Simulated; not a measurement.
# ScCo2Sn, r2SCAN: a self-consistent calculation at fixed positions

Program: an electronic-structure code (development build), plane waves with its own PAW datasets. The cell is a known structure type with other elements put in, then strained and with its atoms displaced. It was generated, and needn't be a real material.

## Input

Lengths are in Å, energies in eV and positions fractional. Keys for the starting density, mixing and convergence are left out.

```yaml
crystal:
  lattice:
    - [0.030136, 3.090457, 3.137737]
    - [3.145036, 0.040333, 3.12754]
    - [3.140136, 3.075362, 0.045232]
  atoms:
    - { symbol: Sc, position: [0.998051, 0.008407, 0.979994] }
    - { symbol: Co, position: [0.242049, 0.263219, 0.248224] }
    - { symbol: Co, position: [0.746302, 0.754751, 0.75299] }
    - { symbol: Sn, position: [0.494121, 0.507467, 0.487565] }
kpoints:
  mp_grid: { grid: [5, 5, 5], shift: [0.5, 0.5, 0.5] }
magnetization:
  spin_polarized: false
scf:
  occupations: { method: fermi_dirac }
  lower_state_search: "off"
hamiltonian:
  pseudopotentials: { kind: paw }
  xc: r2scan
basis:
  ecutwfc: 500
```

## Result

- Free energy: -18443.2958 eV per cell, -4610.8240 eV per atom (its zero depends on the PAW datasets)
- Energy extrapolated to zero smearing: -18443.2277 eV per cell
- Valence electrons: 59
- k-points at the start of the run: 63
- Spin: not polarised

Electrons near each atom are the smooth valence density's integral over a sphere (radii in Å: Sc 1.40, Co 1.39, Sn 1.40). The spheres may overlap, only waves up to 11 Å⁻¹ are summed, and the values aren't ionic charges.

| Atom | Electrons |
|---|---|
| Sc 1 | 9.76 |
| Co 2 | 16.80 |
| Co 3 | 16.80 |
| Sn 4 | 12.48 |

Long-wave Fourier components of the smooth valence density, as the integral over the cell of the density times exp(-iG·r), in electrons:

| h k l | d, Å | Re | Im |
|---|---|---|---|
| 1 1 1 | 3.624 | -2.16 | -0.01 |
| 1 0 0 | 3.578 | -1.72 | -0.24 |
| 0 1 0 | 3.561 | -2.82 | 0.10 |
| 0 0 1 | 3.554 | -1.70 | 0.18 |
| 0 1 1 | 3.127 | -10.8 | 2.32 |
| 1 1 0 | 3.110 | -10.8 | 0.16 |
| 1 0 1 | 3.062 | -10.9 | 1.02 |
| 1 2 1 | 2.217 | 31.3 | -1.40 |
| 2 1 1 | 2.202 | 31.1 | 1.33 |
| 1 1 2 | 2.197 | 30.9 | 1.23 |
| 1 0 -1 | 2.193 | 31.0 | 0.08 |
| 1 -1 0 | 2.179 | 30.7 | 2.69 |
| 0 1 -1 | 2.163 | 30.5 | -2.58 |
| 1 2 2 | 1.894 | -1.29 | 0.12 |

This state isn't known to be the ground state. Spin polarisation was switched off, and a magnetic state may lie much lower.
